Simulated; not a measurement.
# CrF6K2Na, r2SCAN: a self-consistent calculation at fixed positions

Program: an electronic-structure code (development build), plane waves with its own PAW datasets. The cell is a slab in vacuum. It was generated, and needn't be a real material.

## Input

Lengths are in Å, energies in eV and positions fractional. Keys for the starting density, mixing and convergence are left out.

```yaml
crystal:
  lattice:
    - [6.089265, 0.0, 0.0]
    - [3.203622, -5.218952, 0.0]
    - [0.0, 0.0, 12.258167]
  atoms:
    - { symbol: Cr, position: [0.119677, 0.140402, 0.148417] }
    - { symbol: F, position: [0.975018, 0.443673, 0.242147] }
    - { symbol: F, position: [0.288614, 0.280594, 0.05638] }
    - { symbol: F, position: [0.28733, 0.808811, 0.060586] }
    - { symbol: F, position: [0.986375, 0.982918, 0.241662] }
    - { symbol: F, position: [0.445928, 0.974455, 0.251154] }
    - { symbol: F, position: [0.820619, 0.273981, 0.062103] }
    - { symbol: K, position: [0.463485, 0.471722, 0.251784] }
    - { symbol: K, position: [0.789599, 0.786864, 0.048328] }
    - { symbol: Na, position: [0.8135, 0.795696, 0.352434] }
kpoints:
  mp_grid: { grid: [4, 4, 1], shift: [0.5, 0.0, 0.0] }
magnetization:
  spin_polarized: false
scf:
  occupations: { method: fermi_dirac }
  lower_state_search: "off"
hamiltonian:
  pseudopotentials: { kind: paw }
  xc: r2scan
basis:
  ecutwfc: 500
```

## Result

- Free energy: -12822.8657 eV per cell, -1282.2866 eV per atom (its zero depends on the PAW datasets)
- Energy extrapolated to zero smearing: -12822.6518 eV per cell
- Valence electrons: 83
- k-points at the start of the run: 8
- Spin: not polarised

Electrons near each atom are the smooth valence density's integral over a sphere (radii in Å: Cr 1.40, F 0.96, K 1.40, Na 1.40). The spheres may overlap, only waves up to 11 Å⁻¹ are summed, and the values aren't ionic charges.

| Atom | Electrons |
|---|---|
| Cr 1 | 13.75 |
| F 2 | 6.73 |
| F 3 | 6.69 |
| F 4 | 6.68 |
| F 5 | 6.74 |
| F 6 | 6.71 |
| F 7 | 6.71 |
| K 8 | 7.78 |
| K 9 | 7.78 |
| Na 10 | 8.22 |

Long-wave Fourier components of the smooth valence density, as its integral over the cell times exp(-iG·r), in electrons:

| h k l | d, Å | Re | Im |
|---|---|---|---|
| 0 0 1 | 12.258 | 31.4 | -57.4 |
| 0 0 2 | 6.129 | -12.6 | -23.2 |
| 1 1 0 | 5.329 | -6.67 | -10.7 |
| 0 1 0 | 5.219 | 11.4 | -3.46 |
| 1 0 0 | 5.189 | 13.0 | -3.29 |
| 1 1 1 | 4.887 | -6.70 | -6.99 |
| 1 1 -1 | 4.887 | 10.4 | -14.9 |
| 0 1 1 | 4.802 | 1.31 | -17.9 |
| 0 1 -1 | 4.802 | 7.91 | -1.39 |
| 1 0 1 | 4.779 | 2.11 | -18.5 |
| 1 0 -1 | 4.779 | 8.26 | 0.79 |
| 0 0 3 | 4.086 | 7.49 | -2.98 |
| 1 1 2 | 4.021 | -16.7 | -1.75 |
| 1 1 -2 | 4.021 | 15.8 | 8.61 |

This state isn't known to be the ground state.
